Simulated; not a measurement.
# Os2Ti2, PBE: a self-consistent calculation at fixed positions

Program: an electronic-structure code (development build), plane waves with its own PAW datasets. The cell is strained, with displaced atoms. It was generated, and needn't be a real material.

## Input

Lengths are in Å, energies in eV and positions fractional. Keys for the starting density, mixing and convergence are left out.

```yaml
crystal:
  lattice:
    - [2.981671, 0.030298, -3.131004]
    - [-0.001607, 3.090062, -0.031905]
    - [2.942752, -0.033512, 3.092084]
  atoms:
    - { symbol: Os, position: [0.001916, 0.01419, 0.007707], spin: 2, spin_axis: [1.0, 0.0, 0.0] }
    - { symbol: Os, position: [0.514188, 0.021171, 0.488002], spin: 2, spin_axis: [1.0, 0.0, 0.0] }
    - { symbol: Ti, position: [0.943788, 0.466245, 0.499432], spin: 1, spin_axis: [1.0, 0.0, 0.0] }
    - { symbol: Ti, position: [0.483289, 0.48194, 0.995264], spin: 1, spin_axis: [1.0, 0.0, 0.0] }
kpoints:
  mp_grid: { grid: [4, 6, 4], shift: [0.0, 0.0, 0.5] }
magnetization:
  noncollinear: true
  spin_orbit: false
  spin_spiral: { q: [0.5, 0.0, 0.0] }
scf:
  occupations: { method: cold, width: 0.0436 }
hamiltonian:
  pseudopotentials: { kind: paw }
  xc: pbe
basis:
  ecutwfc: 420
```

## Result

- Free energy: -27770.3621 eV per cell, -6942.5905 eV per atom (its zero depends on the PAW datasets)
- Energy extrapolated to zero smearing: -27770.3620 eV per cell
- Valence electrons: 56
- k-points at the start of the run: 48
- Spin: spinor wavefunctions, with every site's spin moment under 0.01 μB

Electrons near each atom are the smooth valence density's integral over a sphere (radii in Å: Os 1.40, Ti 1.40). The spheres may overlap, only waves up to 11 Å⁻¹ are summed, and the values aren't ionic charges.

| Atom | Electrons |
|---|---|
| Os 1 | 15.07 |
| Os 2 | 15.16 |
| Ti 3 | 11.65 |
| Ti 4 | 11.48 |

Long-wave Fourier components of the smooth valence density, as its integral over the cell times exp(-iG·r), in electrons:

| h k l | d, Å | Re | Im |
|---|---|---|---|
| 1 0 0 | 4.318 | -0.46 | 3.18 |
| 0 0 1 | 4.263 | 0.01 | -1.25 |
| 1 0 -1 | 3.111 | 4.15 | -4.42 |
| 0 1 0 | 3.090 | 3.88 | -4.58 |
| 1 0 1 | 2.962 | 3.94 | -4.24 |
| 1 1 0 | 2.529 | 0.97 | -1.12 |
| 0 1 -1 | 2.520 | 0.05 | 2.01 |
| 1 -1 0 | 2.497 | 0.01 | -0.69 |
| 0 1 1 | 2.484 | -0.14 | -0.12 |
| 1 1 -1 | 2.215 | 21.7 | 1.80 |
| 1 -1 -1 | 2.170 | 22.2 | 1.08 |
| 2 0 0 | 2.159 | 20.6 | 3.32 |
| 1 -1 1 | 2.139 | 21.8 | 1.72 |
| 1 1 1 | 2.137 | 20.7 | 2.37 |

This state isn't known to be the ground state.
